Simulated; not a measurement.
# O2AgCu, a composed functional: a self-consistent calculation at fixed positions

Program: an electronic-structure code (development build), plane waves with its own PAW datasets. The cell is a known structure type with other elements put in, at an estimated volume. It was generated, and needn't be a real material.

## Input

Lengths are in Å, energies in eV and positions fractional. Keys for the starting density, mixing and convergence are left out.

```yaml
crystal:
  lattice:
    - [1.480401, 2.564129, 0.0]
    - [-1.480401, 2.564129, 0.0]
    - [0.0, -1.709416, 6.113897]
  atoms:
    - { symbol: O, position: [0.125, 0.125, 0.375] }
    - { symbol: O, position: [0.875, 0.875, 0.625] }
    - { symbol: Ag, position: [0.0, 0.0, 0.0] }
    - { symbol: Cu, position: [0.5, 0.5, 0.5], spin: 1.0 }
kpoints:
  mp_grid: { grid: [7, 7, 3], shift: [0, 0, 0] }
magnetization:
  spin_polarized: true
scf:
  occupations: { method: fermi_dirac, width: 0.0594 }
hamiltonian:
  pseudopotentials: { kind: paw }
  xc: { preset: r2scan0, exx: 0.126 }
basis:
  ecutwfc: 500
```

## Result

- Free energy: -15365.9875 eV per cell, -3841.4969 eV per atom (its zero depends on the PAW datasets)
- Energy extrapolated to zero smearing: -15365.9875 eV per cell
- Valence electrons: 50
- k-points at the start of the run: 44
- Spin: collinear
- Total spin moment of the cell: about 2.0 μB

Electrons near each atom are the smooth valence density's integral over a sphere (radii in Å: O 0.95, Ag 1.40, Cu 1.40). The spheres may overlap, only waves up to 11 Å⁻¹ are summed, and the values aren't ionic charges. The spin moments are the program's own, from other spheres that don't overlap.

| Atom | Electrons | Spin moment, μB |
|---|---|---|
| O 1 | 5.74 | 0.43 |
| O 2 | 5.74 | 0.43 |
| Ag 3 | 17.88 | 0.01 |
| Cu 4 | 20.25 | 1.10 |

Long-wave Fourier components of the smooth valence density, as the integral over the cell of the density times exp(-iG·r), in electrons:

| h k l | d, Å | Re | Im |
|---|---|---|---|
| 0 0 1 | 6.114 | -8.49 | 0.00 |
| 0 0 2 | 3.057 | 27.2 | 0.00 |
| 1 0 0 | 2.539 | 3.40 | 0.00 |
| 0 1 0 | 2.539 | 3.40 | 0.00 |
| 1 1 -1 | 2.539 | 3.40 | 0.00 |
| 1 0 -1 | 2.469 | 23.8 | 0.00 |
| 0 1 -1 | 2.469 | 23.8 | 0.00 |
| 1 1 0 | 2.469 | 23.8 | 0.00 |
| 1 0 1 | 2.238 | 15.0 | 0.00 |
| 0 1 1 | 2.238 | 15.0 | 0.00 |
| 1 1 -2 | 2.238 | 15.0 | 0.00 |
| 0 1 -2 | 2.102 | -7.31 | 0.00 |
| 1 0 -2 | 2.102 | -7.31 | 0.00 |
| 1 1 1 | 2.102 | -7.31 | 0.00 |

This state isn't known to be the ground state.
